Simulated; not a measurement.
# C4Si3OH6, a composed functional: a self-consistent calculation at fixed positions

Program: an electronic-structure code (development build), plane waves with its own PAW datasets. The system is an isolated atom, molecule or cluster in a periodic box.

## Input

Lengths are in Å, energies in eV and positions fractional. Keys for the starting density, mixing and convergence are left out.

```yaml
crystal:
  lattice:
    - [12.148745, 0.0, 0.0]
    - [0.0, 19.822408, 0.0]
    - [0.0, 0.0, 14.642613]
  atoms:
    - { symbol: C, position: [0.489533814, 0.553042361, 0.50415474] }
    - { symbol: Si, position: [0.463195365, 0.62756074, 0.549352158] }
    - { symbol: C, position: [0.51165712, 0.489354681, 0.487432194] }
    - { symbol: C, position: [0.541969469, 0.428401903, 0.463907806] }
    - { symbol: C, position: [0.552627037, 0.36322996, 0.440577441] }
    - { symbol: Si, position: [0.582935224, 0.286262266, 0.405998488] }
    - { symbol: O, position: [0.424719966, 0.647777087, 0.66159671] }
    - { symbol: Si, position: [0.481441563, 0.712108142, 0.434749369] }
    - { symbol: H, position: [0.62083139, 0.270105547, 0.314590211] }
    - { symbol: H, position: [0.575372516, 0.232384617, 0.481868272] }
    - { symbol: H, position: [0.425157406, 0.605177229, 0.685409789] }
    - { symbol: H, position: [0.528039332, 0.767615383, 0.485921516] }
    - { symbol: H, position: [0.37916861, 0.722979926, 0.390579582] }
    - { symbol: H, position: [0.551200597, 0.691743304, 0.366549785] }
kpoints:
  mp_grid: { grid: [1, 1, 1], shift: [0.0, 0.0, 0.0] }
magnetization:
  spin_polarized: false
scf:
  occupations: { method: fermi_dirac }
  lower_state_search: "off"
hamiltonian:
  pseudopotentials: { kind: paw }
  xc: { exchange: rpbe, correlation: vwn5 }
basis:
  ecutwfc: 420
```

## Result

- Free energy: -3662.6902 eV per cell, -261.6207 eV per atom (its zero depends on the PAW datasets)
- Energy extrapolated to zero smearing: -3662.6862 eV per cell
- Valence electrons: 40
- k-points at the start of the run: 1
- Spin: not polarised

Electrons near each atom are the smooth valence density's integral over a sphere (radii in Å: C 1.06, Si 1.40, O 0.95, H 0.66). The spheres may overlap, only waves up to 11 Å⁻¹ are summed, and the values aren't ionic charges.

| Atom | Electrons |
|---|---|
| C 1 | 4.36 |
| Si 2 | 4.40 |
| C 3 | 4.56 |
| C 4 | 4.52 |
| C 5 | 4.26 |
| Si 6 | 4.15 |
| O 7 | 5.91 |
| Si 8 | 4.09 |
| H 9 | 0.74 |
| H 10 | 0.69 |
| H 11 | 1.21 |
| H 12 | 0.77 |
| H 13 | 0.78 |
| H 14 | 0.81 |

Long-wave Fourier components of the smooth valence density, as its integral over the cell times exp(-iG·r), in electrons:

| h k l | d, Å | Re | Im |
|---|---|---|---|
| 0 1 0 | 19.822 | -23.1 | 5.35 |
| 0 0 1 | 14.643 | -32.7 | -1.48 |
| 1 0 0 | 12.149 | -35.8 | 0.65 |
| 0 1 1 | 11.778 | 12.5 | -4.27 |
| 0 1 -1 | 11.778 | 26.6 | -1.87 |
| 1 1 0 | 10.358 | 29.0 | -4.79 |
| 1 -1 0 | 10.358 | 13.3 | 5.57 |
| 0 2 0 | 9.911 | -3.67 | -5.80 |
| 1 0 1 | 9.350 | 34.4 | -0.32 |
| 1 0 -1 | 9.350 | 24.8 | -2.55 |
| 1 1 1 | 8.456 | -20.2 | 4.35 |
| 1 1 -1 | 8.456 | -27.0 | 2.49 |
| 1 -1 1 | 8.456 | -20.9 | -1.63 |
| 1 -1 -1 | 8.456 | -3.94 | -3.76 |

This state isn't known to be the ground state.
